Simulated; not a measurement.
# As2Ir4, r2SCAN: a self-consistent calculation at fixed positions

Program: an electronic-structure code (development build), plane waves with its own PAW datasets. The cell is a known structure type with other elements put in, at an estimated volume. It was generated, and needn't be a real material.

## Input

Lengths are in Å, energies in eV and positions fractional. Keys for the starting density, mixing and convergence are left out.

```yaml
crystal:
  lattice:
    - [3.33671946, 0.0, 0.0]
    - [0.0, 3.33671946, 0.0]
    - [0.0, 0.0, 9.49628833]
  atoms:
    - { symbol: As, position: [0.25, 0.75, 0.25] }
    - { symbol: As, position: [0.75, 0.25, 0.75] }
    - { symbol: Ir, position: [0.25, 0.25, 0.3898] }
    - { symbol: Ir, position: [0.25, 0.25, 0.8898] }
    - { symbol: Ir, position: [0.75, 0.75, 0.6102] }
    - { symbol: Ir, position: [0.75, 0.75, 0.1102] }
kpoints:
  mp_grid: { grid: [5, 5, 2], shift: [0.0, 0.0, 0.5] }
magnetization:
  spin_polarized: false
scf:
  occupations: { method: fermi_dirac }
  lower_state_search: "off"
hamiltonian:
  pseudopotentials: { kind: paw }
  xc: r2scan
basis:
  ecutwfc: 500
```

## Result

- Free energy: -57516.9557 eV per cell, -9586.1593 eV per atom (its zero depends on the PAW datasets)
- Energy extrapolated to zero smearing: -57516.8846 eV per cell
- Valence electrons: 98
- k-points at the start of the run: 6
- Spin: not polarised

Electrons near each atom are the smooth valence density's integral over a sphere (radii in Å: As 1.40, Ir 1.40). The spheres may overlap, only waves up to 11 Å⁻¹ are summed, and the values aren't ionic charges.

| Atom | Electrons |
|---|---|
| As 1 | 16.08 |
| As 2 | 16.08 |
| Ir 3 | 16.31 |
| Ir 4 | 16.31 |
| Ir 5 | 16.31 |
| Ir 6 | 16.31 |

Long-wave Fourier components of the smooth valence density, as its integral over the cell times exp(-iG·r), in electrons:

| h k l | d, Å | Re | Im |
|---|---|---|---|
| 0 0 2 | 4.748 | -15.2 | 0.00 |
| 0 1 1 | 3.148 | 20.7 | 0.00 |
| 0 1 -1 | 3.148 | -20.7 | 0.00 |
| 1 0 1 | 3.148 | -20.7 | 0.00 |
| 1 0 -1 | 3.148 | 20.7 | 0.00 |
| 0 1 2 | 2.730 | 35.6 | 0.00 |
| 0 1 -2 | 2.730 | -35.6 | 0.00 |
| 1 0 2 | 2.730 | 35.6 | 0.00 |
| 1 0 -2 | 2.730 | -35.6 | 0.00 |
| 0 0 4 | 2.374 | -11.5 | 0.00 |
| 1 1 0 | 2.359 | -13.3 | 0.00 |
| 1 -1 0 | 2.359 | 13.3 | 0.00 |
| 0 1 3 | 2.296 | -16.4 | 0.00 |
| 0 1 -3 | 2.296 | 16.4 | 0.00 |

This state isn't known to be the ground state.
